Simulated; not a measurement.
# K2CdGeF6, PBE: a self-consistent calculation at fixed positions

Program: an electronic-structure code (development build), plane waves with its own PAW datasets. The cell is a known structure type with other elements put in, then strained and with its atoms displaced. It was generated, and needn't be a real material.

## Input

Lengths are in Å, energies in eV and positions fractional. Keys for the starting density, mixing and convergence are left out.

```yaml
crystal:
  lattice:
    - [-0.008518, 4.115604, 4.070769]
    - [4.056626, -0.00519, 4.067441]
    - [4.09912, 4.15477, -0.047683]
  atoms:
    - { symbol: K, position: [0.248924, 0.254386, 0.251916] }
    - { symbol: K, position: [0.73208, 0.755648, 0.757132] }
    - { symbol: Cd, position: [0.496317, 0.499817, 0.502176] }
    - { symbol: Ge, position: [0.992731, 0.013752, 0.991643] }
    - { symbol: F, position: [0.775712, 0.213214, 0.249029] }
    - { symbol: F, position: [0.229595, 0.774175, 0.228755] }
    - { symbol: F, position: [0.247806, 0.764918, 0.764411] }
    - { symbol: F, position: [0.772974, 0.229285, 0.767617] }
    - { symbol: F, position: [0.238059, 0.243444, 0.760517] }
    - { symbol: F, position: [0.76513, 0.78238, 0.221434] }
kpoints:
  mp_grid: { grid: [4, 4, 4], shift: [0.5, 0.5, 0.0] }
magnetization:
  spin_polarized: false
scf:
  occupations: { method: gaussian, width: 0.1668 }
  lower_state_search: "off"
hamiltonian:
  pseudopotentials: { kind: paw }
  xc: pbe
total_charge: 1
basis:
  ecutwfc: 420
```

## Result

- Free energy: -20489.0165 eV per cell, -2048.9016 eV per atom (its zero depends on the PAW datasets)
- Energy extrapolated to zero smearing: -20489.0072 eV per cell
- Valence electrons: 93
- k-points at the start of the run: 32
- Spin: not polarised

Electrons near each atom are the smooth valence density's integral over a sphere (radii in Å: K 1.40, Cd 1.40, Ge 1.40, F 0.96). The spheres may overlap, only waves up to 11 Å⁻¹ are summed, and the values aren't ionic charges.

| Atom | Electrons |
|---|---|
| K 1 | 7.81 |
| K 2 | 7.81 |
| Cd 3 | 18.74 |
| Ge 4 | 14.02 |
| F 5 | 6.73 |
| F 6 | 6.71 |
| F 7 | 6.72 |
| F 8 | 6.74 |
| F 9 | 6.73 |
| F 10 | 6.72 |

Long-wave Fourier components of the smooth valence density, as its integral over the cell times exp(-iG·r), in electrons:

| h k l | d, Å | Re | Im |
|---|---|---|---|
| 0 0 1 | 4.789 | -1.21 | 0.88 |
| 1 0 0 | 4.729 | -1.93 | -0.06 |
| 0 1 0 | 4.723 | 0.29 | -0.96 |
| 1 1 1 | 4.715 | -0.56 | -0.19 |
| 1 0 1 | 4.138 | 26.7 | -0.09 |
| 1 1 0 | 4.093 | 26.6 | 0.38 |
| 0 1 1 | 4.082 | 26.6 | -0.41 |
| 0 1 -1 | 2.925 | 22.2 | 1.74 |
| 1 1 2 | 2.918 | 22.1 | 1.44 |
| 1 0 -1 | 2.908 | 21.8 | 2.10 |
| 2 1 1 | 2.894 | 21.8 | 0.87 |
| 1 -1 0 | 2.894 | 22.1 | 4.61 |
| 1 2 1 | 2.872 | 22.0 | -0.05 |
| 1 0 2 | 2.505 | -5.15 | 1.44 |

This state isn't known to be the ground state.
